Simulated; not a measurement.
# Si4C4, BLYP: a self-consistent calculation at fixed positions

Program: an electronic-structure code (development build), plane waves with its own PAW datasets. The cell is strained, with displaced atoms. It was generated, and needn't be a real material.

## Input

Lengths are in Å, energies in eV and positions fractional. Keys for the starting density, mixing and convergence are left out.

```yaml
crystal:
  lattice:
    - [4.80567, 2.646499, -0.067907]
    - [-1.678455, 2.779113, 0.005346]
    - [1.5035, 2.688234, 4.795747]
  atoms:
    - { symbol: Si, position: [0.355073, 0.942183, 0.023792] }
    - { symbol: Si, position: [0.851409, 0.431948, 0.004247] }
    - { symbol: Si, position: [0.403241, 0.780611, 0.51974] }
    - { symbol: Si, position: [0.957107, 0.25668, 0.475359] }
    - { symbol: C, position: [0.145104, 0.773888, 0.339492] }
    - { symbol: C, position: [0.657164, 0.26742, 0.358793] }
    - { symbol: C, position: [0.257369, 0.576157, 0.89512] }
    - { symbol: C, position: [0.701737, 0.100517, 0.890098] }
kpoints:
  mp_grid: { grid: [4, 6, 4], shift: [0.0, 0.0, 0.0] }
magnetization:
  spin_polarized: false
scf:
  occupations: { method: fermi_dirac }
  lower_state_search: "off"
hamiltonian:
  pseudopotentials: { kind: paw }
  xc: blyp
basis:
  ecutwfc: 420
```

## Result

- Free energy: -3560.2033 eV per cell, -445.0254 eV per atom (its zero depends on the PAW datasets)
- Energy extrapolated to zero smearing: -3560.2032 eV per cell
- Valence electrons: 32
- k-points at the start of the run: 52
- Spin: not polarised

Electrons near each atom are the smooth valence density's integral over a sphere (radii in Å: Si 1.40, C 1.06). The spheres may overlap, only waves up to 11 Å⁻¹ are summed, and the values aren't ionic charges.

| Atom | Electrons |
|---|---|
| Si 1 | 5.56 |
| Si 2 | 4.53 |
| Si 3 | 4.19 |
| Si 4 | 4.25 |
| C 5 | 4.52 |
| C 6 | 4.24 |
| C 7 | 4.24 |
| C 8 | 4.28 |

Long-wave Fourier components of the smooth valence density, as its integral over the cell times exp(-iG·r), in electrons:

| h k l | d, Å | Re | Im |
|---|---|---|---|
| 0 0 1 | 4.826 | 1.42 | -1.75 |
| 1 0 0 | 4.819 | -0.76 | -0.56 |
| 1 0 1 | 4.714 | -1.16 | -1.29 |
| 0 1 1 | 3.078 | -0.12 | -0.33 |
| 0 1 0 | 3.072 | 0.12 | -0.37 |
| 1 -1 0 | 2.842 | -9.13 | 0.84 |
| 1 0 -1 | 2.806 | -0.68 | 0.79 |
| 1 1 1 | 2.744 | -2.78 | -0.20 |
| 1 0 2 | 2.744 | -0.89 | -0.15 |
| 2 0 1 | 2.740 | -6.66 | 0.64 |
| 1 -1 -1 | 2.466 | 3.57 | 1.57 |
| 1 -1 1 | 2.432 | -4.65 | 3.50 |
| 0 0 2 | 2.413 | 1.33 | 7.33 |
| 2 0 0 | 2.409 | -4.60 | -3.05 |

This state isn't known to be the ground state.
